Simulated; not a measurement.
# Te4Mo4Sb2, r2SCAN: a self-consistent calculation at fixed positions

Program: an electronic-structure code (development build), plane waves with its own PAW datasets. The cell is a known structure type with other elements put in, at an estimated volume. It was generated, and needn't be a real material.

## Input

Lengths are in Å, energies in eV and positions fractional. Keys for the starting density, mixing and convergence are left out.

```yaml
crystal:
  lattice:
    - [6.95805446, 0.0, 0.0]
    - [0.0, 3.40175221, 0.0]
    - [-2.66276116, 0.0, 9.6388375]
  atoms:
    - { symbol: Te, position: [0.2783, 0.25, 0.9891] }
    - { symbol: Te, position: [0.7217, 0.75, 0.0109] }
    - { symbol: Mo, position: [0.6645, 0.25, 0.4802] }
    - { symbol: Mo, position: [0.3355, 0.75, 0.5198] }
    - { symbol: Sb, position: [0.9971, 0.25, 0.3378] }
    - { symbol: Sb, position: [0.0029, 0.75, 0.6622] }
    - { symbol: Te, position: [0.526, 0.25, 0.6933] }
    - { symbol: Te, position: [0.474, 0.75, 0.3067] }
    - { symbol: Mo, position: [0.8943, 0.25, 0.8857] }
    - { symbol: Mo, position: [0.1057, 0.75, 0.1143] }
kpoints:
  mp_grid: { grid: [3, 5, 2], shift: [0.0, 0.0, 0.5] }
magnetization:
  spin_polarized: false
scf:
  occupations: { method: fermi_dirac, width: 0.0727 }
  lower_state_search: "off"
hamiltonian:
  pseudopotentials: { kind: paw }
  xc: r2scan
basis:
  ecutwfc: 500
```

## Result

- Free energy: -60847.6020 eV per cell, -6084.7602 eV per atom (its zero depends on the PAW datasets)
- Energy extrapolated to zero smearing: -60847.5673 eV per cell
- Valence electrons: 150
- k-points at the start of the run: 9
- Spin: not polarised

Electrons near each atom are the smooth valence density's integral over a sphere (radii in Å: Te 1.40, Mo 1.40, Sb 1.40). The spheres may overlap, only waves up to 11 Å⁻¹ are summed, and the values aren't ionic charges.

| Atom | Electrons |
|---|---|
| Te 1 | 14.38 |
| Te 2 | 14.38 |
| Mo 3 | 12.79 |
| Mo 4 | 12.79 |
| Sb 5 | 13.04 |
| Sb 6 | 13.04 |
| Te 7 | 14.49 |
| Te 8 | 14.49 |
| Mo 9 | 12.78 |
| Mo 10 | 12.78 |

Long-wave Fourier components of the smooth valence density, as its integral over the cell times exp(-iG·r), in electrons:

| h k l | d, Å | Re | Im |
|---|---|---|---|
| 0 0 1 | 9.639 | -1.55 | 0.00 |
| 1 0 0 | 6.707 | 0.37 | 0.00 |
| 1 0 -1 | 6.356 | 26.8 | 0.00 |
| 1 0 1 | 4.925 | 7.77 | 0.00 |
| 0 0 2 | 4.819 | 19.4 | 0.00 |
| 1 0 -2 | 4.526 | 7.24 | 0.00 |
| 1 0 2 | 3.497 | -13.7 | 0.00 |
| 2 0 -1 | 3.467 | -18.8 | 0.00 |
| 2 0 0 | 3.353 | 15.6 | 0.00 |
| 1 0 -3 | 3.255 | -3.38 | 0.00 |
| 0 0 3 | 3.213 | 31.2 | 0.00 |
| 0 1 1 | 3.208 | 12.7 | 0.00 |
| 0 1 -1 | 3.208 | -12.7 | 0.00 |
| 2 0 -2 | 3.178 | -29.9 | 0.00 |

This state isn't known to be the ground state.
